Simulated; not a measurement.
# O4Zr2, a composed functional: a self-consistent calculation at fixed positions

Program: an electronic-structure code (development build), plane waves with its own PAW datasets. The cell is strained, with displaced atoms. It was generated, and needn't be a real material.

## Input

Lengths are in Å, energies in eV and positions fractional. Keys for the starting density, mixing and convergence are left out.

```yaml
crystal:
  lattice:
    - [3.5229591, 0.03070275, -0.02178089]
    - [0.03070275, 3.55981932, -0.01437339]
    - [-0.03142435, -0.02073719, 5.07039197]
  atoms:
    - { symbol: O, position: [0.99165937, 0.50114445, 0.06800988] }
    - { symbol: O, position: [0.99113799, 0.49886779, 0.5598167] }
    - { symbol: O, position: [0.50859498, 0.00321004, 0.46658122] }
    - { symbol: O, position: [0.51937929, 0.99616154, 0.93206302] }
    - { symbol: Zr, position: [0.02580745, 0.97720296, 0.01121187] }
    - { symbol: Zr, position: [0.47817408, 0.51517109, 0.51054196] }
kpoints:
  mp_grid: { grid: [3, 3, 2], shift: [0, 0, 0] }
magnetization:
  spin_polarized: false
scf:
  occupations: { method: cold, width: 0.052 }
hamiltonian:
  pseudopotentials: { kind: paw }
  xc:
    exchange: pbe
    correlation: pbe
    exx: { coeff: 0.466, omega: 0.204 }
basis:
  ecutwfc: 420
```

## Result

The hybrid ran on the mesh above. Its free energy and density were then corrected to a 5×5×4 mesh, by adding the change that a PBE run showed between the two meshes.

- Free energy: -10645.9063 eV per cell, -1774.3177 eV per atom (its zero depends on the PAW datasets)
- Valence electrons: 48
- k-points at the start of the run: 10
- Spin: not polarised

Electrons near each atom are the smooth valence density's integral over a sphere (radii in Å: O 0.95, Zr 1.40). The spheres may overlap, only waves up to 11 Å⁻¹ are summed, and the values aren't ionic charges.

| Atom | Electrons |
|---|---|
| O 1 | 6.12 |
| O 2 | 6.17 |
| O 3 | 6.13 |
| O 4 | 6.11 |
| Zr 5 | 12.00 |
| Zr 6 | 12.21 |

Long-wave Fourier components of the smooth valence density, as its integral over the cell times exp(-iG·r), in electrons:

| h k l | d, Å | Re | Im |
|---|---|---|---|
| 0 0 1 | 5.070 | -0.54 | 0.85 |
| 0 1 0 | 3.559 | -0.05 | 1.69 |
| 1 0 0 | 3.522 | 0.00 | -0.63 |
| 0 1 -1 | 2.924 | 11.1 | 0.17 |
| 1 0 -1 | 2.909 | 11.6 | 1.99 |
| 0 1 1 | 2.902 | 11.0 | 0.87 |
| 1 0 1 | 2.876 | 11.1 | -1.76 |
| 0 0 2 | 2.535 | 22.1 | -2.49 |
| 1 1 0 | 2.526 | -6.90 | 0.37 |
| 1 -1 0 | 2.482 | -7.17 | -0.04 |
| 1 1 -1 | 2.274 | 0.41 | 0.46 |
| 1 1 1 | 2.248 | 0.24 | -0.70 |
| 1 -1 -1 | 2.232 | 0.64 | -1.22 |
| 1 -1 1 | 2.227 | -0.08 | -2.31 |

This state isn't known to be the ground state.
